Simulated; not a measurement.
# O, PBE: a self-consistent calculation at fixed positions

Program: an electronic-structure code (development build), plane waves with its own PAW datasets. The system is an isolated atom, molecule or cluster in a periodic box.

## Input

Lengths are in Å, energies in eV and positions fractional. Keys for the starting density, mixing and convergence are left out.

```yaml
crystal:
  lattice:
    - [9.096336, 0.0, 0.0]
    - [0.0, 7.261682, 0.0]
    - [0.0, 0.0, 8.19878]
  atoms:
    - { symbol: O, position: [0.111331, 0.040253, 0.064282] }
kpoints:
  mp_grid: { grid: [1, 1, 1], shift: [0.0, 0.0, 0.0] }
magnetization:
  spin_polarized: false
scf:
  occupations: { method: fermi_dirac }
  lower_state_search: "off"
hamiltonian:
  pseudopotentials: { kind: paw }
  xc: pbe
basis:
  ecutwfc: 420
```

## Result

- Free energy: -560.3388 eV per cell, -560.3388 eV per atom (its zero depends on the PAW datasets)
- Energy extrapolated to zero smearing: -560.1478 eV per cell
- Valence electrons: 6
- k-points at the start of the run: 1
- Spin: not polarised

Electrons near each atom are the smooth valence density's integral over a sphere (radii in Å: O 0.95). The spheres may overlap, only waves up to 11 Å⁻¹ are summed, and the values aren't ionic charges.

| Atom | Electrons |
|---|---|
| O 1 | 5.00 |

Long-wave Fourier components of the smooth valence density, as its integral over the cell times exp(-iG·r), in electrons:

| h k l | d, Å | Re | Im |
|---|---|---|---|
| 1 0 0 | 9.096 | 4.40 | -3.70 |
| 0 0 1 | 8.199 | 5.23 | -2.24 |
| 0 1 0 | 7.262 | 5.43 | -1.40 |
| 1 0 1 | 6.090 | 2.46 | -4.87 |
| 1 0 -1 | 6.090 | 5.22 | -1.59 |
| 1 1 0 | 5.675 | 3.12 | -4.39 |
| 1 -1 0 | 5.675 | 4.86 | -2.32 |
| 0 1 1 | 5.436 | 4.22 | -3.26 |
| 0 1 -1 | 5.436 | 5.27 | 0.80 |
| 1 1 1 | 4.666 | 1.09 | -5.00 |
| 1 1 -1 | 4.666 | 4.37 | -2.67 |
| 1 -1 1 | 4.666 | 3.38 | -3.85 |
| 1 -1 -1 | 4.666 | 5.12 | -0.22 |
| 2 0 0 | 4.548 | 0.87 | -5.01 |

This state isn't known to be the ground state.
